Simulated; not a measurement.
# NaPdTe2O, a composed functional: a self-consistent calculation at fixed positions

Program: an electronic-structure code (development build), plane waves with its own PAW datasets. The cell is a crystal's, with a point defect. It was generated, and needn't be a real material.

## Input

Lengths are in Å, energies in eV and positions fractional. Keys for the starting density, mixing and convergence are left out.

```yaml
crystal:
  lattice:
    - [4.137735, 0.008395, -0.040218]
    - [-2.061597, 3.672962, 0.056257]
    - [-2.138002, 1.295789, 7.593351]
  atoms:
    - { symbol: Na, position: [0.945854, 0.052559, 0.9957] }
    - { symbol: Pd, position: [0.471173, 0.490594, 0.516347] }
    - { symbol: Te, position: [0.309439, 0.845501, 0.691694] }
    - { symbol: Te, position: [0.718667, 0.241346, 0.260157] }
    - { symbol: O, position: [0.083654, 0.911714, 0.341454] }
kpoints:
  mp_grid: { grid: [5, 5, 3], shift: [0.0, 0.0, 0.5] }
magnetization:
  spin_polarized: false
scf:
  occupations: { method: cold, width: 0.056 }
  lower_state_search: "off"
hamiltonian:
  pseudopotentials: { kind: paw }
  xc: { exchange: r2scan, correlation: pbesol }
basis:
  ecutwfc: 500
```

## Result

- Free energy: -23060.4384 eV per cell, -4612.0877 eV per atom (its zero depends on the PAW datasets)
- Energy extrapolated to zero smearing: -23060.4379 eV per cell
- Valence electrons: 65
- k-points at the start of the run: 38
- Spin: not polarised

Electrons near each atom are the smooth valence density's integral over a sphere (radii in Å: Na 1.40, Pd 1.40, Te 1.40, O 0.95). The spheres may overlap, only waves up to 11 Å⁻¹ are summed, and the values aren't ionic charges.

| Atom | Electrons |
|---|---|
| Na 1 | 8.26 |
| Pd 2 | 17.16 |
| Te 3 | 14.10 |
| Te 4 | 13.91 |
| O 5 | 5.47 |

Long-wave Fourier components of the smooth valence density, as its integral over the cell times exp(-iG·r), in electrons:

| h k l | d, Å | Re | Im |
|---|---|---|---|
| 0 0 1 | 7.559 | -17.5 | -3.72 |
| 0 0 2 | 3.780 | -0.92 | -3.94 |
| 0 1 0 | 3.618 | 4.40 | -2.34 |
| 1 -1 -1 | 3.569 | -1.08 | 5.69 |
| 1 0 0 | 3.563 | -8.01 | -1.84 |
| 0 1 1 | 3.518 | -1.21 | -4.94 |
| 1 0 -1 | 3.449 | 0.90 | 15.0 |
| 1 -1 0 | 3.405 | -0.06 | -2.14 |
| 1 -1 -2 | 3.075 | 29.8 | 5.39 |
| 0 1 -1 | 3.057 | 28.7 | -5.09 |
| 1 0 1 | 3.037 | 32.7 | 2.45 |
| 0 1 2 | 2.884 | -6.69 | 2.15 |
| 1 0 -2 | 2.835 | 3.16 | -9.28 |
| 1 -1 1 | 2.784 | -6.14 | 5.71 |

This state isn't known to be the ground state.
